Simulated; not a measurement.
# Pb2CoInO6, PBEsol: a self-consistent calculation at fixed positions

Program: an electronic-structure code (development build), plane waves with its own PAW datasets. The cell is a known structure type with other elements put in, then strained and with its atoms displaced. It was generated, and needn't be a real material.

## Input

Lengths are in Å, energies in eV and positions fractional. Keys for the starting density, mixing and convergence are left out.

```yaml
crystal:
  lattice:
    - [-2.726905, 2.832834, 3.909693]
    - [2.723106, -2.73855, 3.840317]
    - [2.720329, 2.731974, -3.843004]
  atoms:
    - { symbol: Pb, position: [0.218704, 0.744161, 0.465099] }
    - { symbol: Pb, position: [0.736732, 0.244938, 0.464455] }
    - { symbol: Co, position: [0.015414, 0.009194, 0.992904] }
    - { symbol: In, position: [0.52083, 0.508426, 0.035081] }
    - { symbol: O, position: [0.244185, 0.225021, 0.494429] }
    - { symbol: O, position: [0.246033, 0.774513, 0.005264] }
    - { symbol: O, position: [0.736232, 0.737222, 0.455954] }
    - { symbol: O, position: [0.763433, 0.239567, 0.009731] }
    - { symbol: O, position: [0.247072, 0.257748, 0.96984] }
    - { symbol: O, position: [0.750976, 0.742866, 0.018653] }
kpoints:
  mp_grid: { grid: [4, 4, 5], shift: [0.0, 0.5, 0.5] }
magnetization:
  spin_polarized: false
scf:
  occupations: { method: fermi_dirac }
  lower_state_search: "off"
hamiltonian:
  pseudopotentials: { kind: paw }
  xc: pbesol
basis:
  ecutwfc: 420
```

## Result

- Free energy: -37482.7860 eV per cell, -3748.2786 eV per atom (its zero depends on the PAW datasets)
- Energy extrapolated to zero smearing: -37482.6630 eV per cell
- Valence electrons: 94
- k-points at the start of the run: 40
- Spin: not polarised

Electrons near each atom are the smooth valence density's integral over a sphere (radii in Å: Pb 1.40, Co 1.39, In 1.40, O 0.95). The spheres may overlap, only waves up to 11 Å⁻¹ are summed, and the values aren't ionic charges.

| Atom | Electrons |
|---|---|
| Pb 1 | 11.80 |
| Pb 2 | 11.77 |
| Co 3 | 17.45 |
| In 4 | 13.74 |
| O 5 | 5.57 |
| O 6 | 5.62 |
| O 7 | 5.90 |
| O 8 | 5.65 |
| O 9 | 5.73 |
| O 10 | 5.66 |

Long-wave Fourier components of the smooth valence density, as its integral over the cell times exp(-iG·r), in electrons:

| h k l | d, Å | Re | Im |
|---|---|---|---|
| 1 0 0 | 4.572 | 6.27 | 0.06 |
| 0 1 -1 | 4.468 | 2.37 | -2.97 |
| 1 0 -1 | 4.456 | 1.35 | -2.62 |
| 0 1 0 | 4.452 | 5.68 | -0.29 |
| 1 -1 0 | 3.896 | 14.7 | -3.82 |
| 0 0 1 | 3.886 | 14.7 | -7.07 |
| 1 1 -1 | 3.874 | 14.3 | -1.26 |
| 1 -1 1 | 2.782 | 23.2 | 2.17 |
| 2 0 -1 | 2.771 | 23.7 | -2.29 |
| 1 1 0 | 2.766 | 23.6 | -2.95 |
| 0 2 -1 | 2.723 | 23.6 | -1.80 |
| 1 1 -2 | 2.722 | 23.3 | -2.84 |
| 1 -1 -1 | 2.722 | 23.7 | -0.51 |
| 2 -1 0 | 2.377 | 1.96 | -0.45 |

This state isn't known to be the ground state.
